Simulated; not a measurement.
# Ga3Ho, r2SCAN: a self-consistent calculation at fixed positions

Program: an electronic-structure code (development build), plane waves with its own PAW datasets. The cell is a known structure type with other elements put in, at an estimated volume. It was generated, and needn't be a real material.

## Input

Lengths are in Å, energies in eV and positions fractional. Keys for the starting density, mixing and convergence are left out.

```yaml
crystal:
  lattice:
    - [4.232703, 0.0, 0.0]
    - [0.0, 4.232703, 0.0]
    - [0.0, 0.0, 4.232703]
  atoms:
    - { symbol: Ga, position: [0.0, 0.5, 0.5] }
    - { symbol: Ga, position: [0.5, 0.0, 0.5] }
    - { symbol: Ga, position: [0.5, 0.5, 0.0] }
    - { symbol: Ho, position: [0.0, 0.0, 0.0] }
kpoints:
  mp_grid: { grid: [4, 4, 4], shift: [0.5, 0.5, 0.5] }
magnetization:
  spin_polarized: false
scf:
  occupations: { method: fermi_dirac }
  lower_state_search: "off"
hamiltonian:
  pseudopotentials: { kind: paw }
  xc: r2scan
basis:
  ecutwfc: 500
```

## Result

- Free energy: -22700.6150 eV per cell, -5675.1537 eV per atom (its zero depends on the PAW datasets)
- Energy extrapolated to zero smearing: -22700.4216 eV per cell
- Valence electrons: 60
- k-points at the start of the run: 4
- Spin: not polarised

Electrons near each atom are the smooth valence density's integral over a sphere (radii in Å: Ga 1.40, Ho 1.40). The spheres may overlap, only waves up to 11 Å⁻¹ are summed, and the values aren't ionic charges.

| Atom | Electrons |
|---|---|
| Ga 1 | 11.95 |
| Ga 2 | 11.95 |
| Ga 3 | 11.95 |
| Ho 4 | 18.96 |

Long-wave Fourier components of the smooth valence density, as its integral over the cell times exp(-iG·r), in electrons:

| h k l | d, Å | Re | Im |
|---|---|---|---|
| 0 0 1 | 4.233 | 5.84 | 0.00 |
| 0 1 0 | 4.233 | 5.84 | 0.00 |
| 1 0 0 | 4.233 | 5.84 | 0.00 |
| 0 1 1 | 2.993 | 4.38 | 0.00 |
| 0 1 -1 | 2.993 | 4.38 | 0.00 |
| 1 0 1 | 2.993 | 4.38 | 0.00 |
| 1 0 -1 | 2.993 | 4.38 | 0.00 |
| 1 1 0 | 2.993 | 4.38 | 0.00 |
| 1 -1 0 | 2.993 | 4.38 | 0.00 |
| 1 1 1 | 2.444 | 35.5 | 0.00 |
| 1 1 -1 | 2.444 | 35.5 | 0.00 |
| 1 -1 1 | 2.444 | 35.5 | 0.00 |
| 1 -1 -1 | 2.444 | 35.5 | 0.00 |
| 0 0 2 | 2.116 | 31.7 | 0.00 |

A later search on this cell and these settings reached a state 44 meV per atom lower, so the state above isn't the ground state.
